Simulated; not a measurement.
# GdB2Os3, PBE: a self-consistent calculation at fixed positions

Program: an electronic-structure code (development build), plane waves with its own PAW datasets. The cell is a known structure type with other elements put in, then strained and with its atoms displaced. It was generated, and needn't be a real material.

## Input

Lengths are in Å, energies in eV and positions fractional. Keys for the starting density, mixing and convergence are left out.

```yaml
crystal:
  lattice:
    - [5.656491, -0.016439, -0.034439]
    - [-2.842482, 4.873943, 0.092873]
    - [-0.018959, 0.048092, 3.141453]
  atoms:
    - { symbol: Gd, position: [0.99168, 0.994232, 0.978255] }
    - { symbol: B, position: [0.332313, 0.659217, 0.982334] }
    - { symbol: B, position: [0.653885, 0.333275, 0.000872] }
    - { symbol: Os, position: [0.505232, 0.018736, 0.498791] }
    - { symbol: Os, position: [0.514019, 0.528614, 0.495594] }
    - { symbol: Os, position: [0.994232, 0.50337, 0.5156] }
kpoints:
  mp_grid: { grid: [4, 4, 6], shift: [0.0, 0.0, 0.5] }
magnetization:
  spin_polarized: false
scf:
  occupations: { method: fermi_dirac }
  lower_state_search: "off"
hamiltonian:
  pseudopotentials: { kind: paw }
  xc: pbe
basis:
  ecutwfc: 420
```

## Result

- Free energy: -43792.1376 eV per cell, -7298.6896 eV per atom (its zero depends on the PAW datasets)
- Energy extrapolated to zero smearing: -43791.7341 eV per cell
- Valence electrons: 72
- k-points at the start of the run: 48
- Spin: not polarised

Electrons near each atom are the smooth valence density's integral over a sphere (radii in Å: Gd 1.40, B 1.15, Os 1.40). The spheres may overlap, only waves up to 11 Å⁻¹ are summed, and the values aren't ionic charges.

| Atom | Electrons |
|---|---|
| Gd 1 | 15.90 |
| B 2 | 3.07 |
| B 3 | 3.14 |
| Os 4 | 14.98 |
| Os 5 | 15.03 |
| Os 6 | 14.95 |

Long-wave Fourier components of the smooth valence density, as its integral over the cell times exp(-iG·r), in electrons:

| h k l | d, Å | Re | Im |
|---|---|---|---|
| 1 -1 0 | 4.902 | -0.44 | -0.46 |
| 1 0 0 | 4.878 | -0.79 | 2.66 |
| 0 1 0 | 4.864 | -0.66 | 1.52 |
| 0 0 1 | 3.140 | -14.6 | 2.27 |
| 2 -1 0 | 2.828 | 3.71 | 0.42 |
| 1 -2 0 | 2.820 | 4.17 | -3.62 |
| 1 1 0 | 2.806 | 3.45 | 0.02 |
| 0 1 1 | 2.676 | 15.9 | 0.23 |
| 1 -1 -1 | 2.676 | 16.3 | 0.24 |
| 1 0 1 | 2.647 | 16.0 | 1.47 |
| 1 0 -1 | 2.634 | 15.8 | -3.07 |
| 1 -1 1 | 2.614 | 15.7 | 0.79 |
| 0 1 -1 | 2.602 | 15.7 | -0.92 |
| 2 -2 0 | 2.451 | 28.3 | 3.57 |

This state isn't known to be the ground state.
